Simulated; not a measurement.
# N2H12B2, PBE: a self-consistent calculation at fixed positions

Program: an electronic-structure code (development build), plane waves with its own PAW datasets. The cell matches entry 4116439 of the Crystallography Open Database, at 0.978 times its volume per atom.

## Input

Lengths are in Å, energies in eV and positions fractional. Keys for the starting density, mixing and convergence are left out.

```yaml
crystal:
  lattice:
    - [5.354257, 0.0, 0.0]
    - [0.0, 4.850094, 0.0]
    - [0.0, 0.0, 4.948346]
  atoms:
    - { symbol: "N", position: [0.0, 0.235, 0.314] }
    - { symbol: "N", position: [0.5, 0.765, 0.814] }
    - { symbol: H, position: [0.0, 0.453, 0.341] }
    - { symbol: H, position: [0.5, 0.547, 0.841] }
    - { symbol: H, position: [0.14, 0.148, 0.397] }
    - { symbol: H, position: [0.36, 0.852, 0.897] }
    - { symbol: H, position: [0.86, 0.148, 0.397] }
    - { symbol: H, position: [0.64, 0.852, 0.897] }
    - { symbol: B, position: [0.0, 0.185, 0.0] }
    - { symbol: B, position: [0.5, 0.815, 0.5] }
    - { symbol: H, position: [0.0, 0.957, 0.94] }
    - { symbol: H, position: [0.5, 0.043, 0.44] }
    - { symbol: H, position: [0.185, 0.264, 0.9] }
    - { symbol: H, position: [0.315, 0.736, 0.4] }
    - { symbol: H, position: [0.815, 0.264, 0.9] }
    - { symbol: H, position: [0.685, 0.736, 0.4] }
kpoints:
  mp_grid: { grid: [4, 4, 4], shift: [0.0, 0.5, 0.0] }
magnetization:
  spin_polarized: false
scf:
  occupations: { method: fermi_dirac }
  lower_state_search: "off"
hamiltonian:
  pseudopotentials: { kind: paw }
  xc: pbe
basis:
  ecutwfc: 420
```

## Result

- Free energy: -1273.5327 eV per cell, -79.5958 eV per atom (its zero depends on the PAW datasets)
- Energy extrapolated to zero smearing: -1273.5327 eV per cell
- Valence electrons: 28
- k-points at the start of the run: 18
- Spin: not polarised

Electrons near each atom are the smooth valence density's integral over a sphere (radii in Å: N 1.02, H 0.66, B 1.15). The spheres may overlap, only waves up to 11 Å⁻¹ are summed, and the values aren't ionic charges.

| Atom | Electrons |
|---|---|
| N 1 | 5.70 |
| N 2 | 5.70 |
| H 3 | 0.86 |
| H 4 | 0.86 |
| H 5 | 1.09 |
| H 6 | 1.09 |
| H 7 | 1.09 |
| H 8 | 1.09 |
| B 9 | 3.92 |
| B 10 | 3.92 |
| H 11 | 0.85 |
| H 12 | 0.85 |
| H 13 | 0.82 |
| H 14 | 0.82 |
| H 15 | 0.82 |
| H 16 | 0.82 |

Long-wave Fourier components of the smooth valence density, as its integral over the cell times exp(-iG·r), in electrons:

| h k l | d, Å | Re | Im |
|---|---|---|---|
| 0 1 0 | 4.850 | 4.39 | 0.00 |
| 1 0 1 | 3.634 | 1.24 | -7.64 |
| 1 0 -1 | 3.634 | 1.24 | 7.64 |
| 1 1 0 | 3.595 | 0.00 | -13.5 |
| 1 -1 0 | 3.595 | 0.00 | 13.5 |
| 0 1 1 | 3.464 | -6.65 | -0.57 |
| 0 1 -1 | 3.464 | 6.65 | -0.57 |
| 1 1 1 | 2.908 | 1.97 | 0.15 |
| 1 1 -1 | 2.908 | 1.97 | -0.15 |
| 1 -1 1 | 2.908 | 1.97 | 0.15 |
| 1 -1 -1 | 2.908 | 1.97 | -0.15 |
| 2 0 0 | 2.677 | 8.74 | 0.00 |
| 0 0 2 | 2.474 | 0.07 | 10.3 |
| 0 2 0 | 2.425 | -7.99 | 0.00 |

This state isn't known to be the ground state.
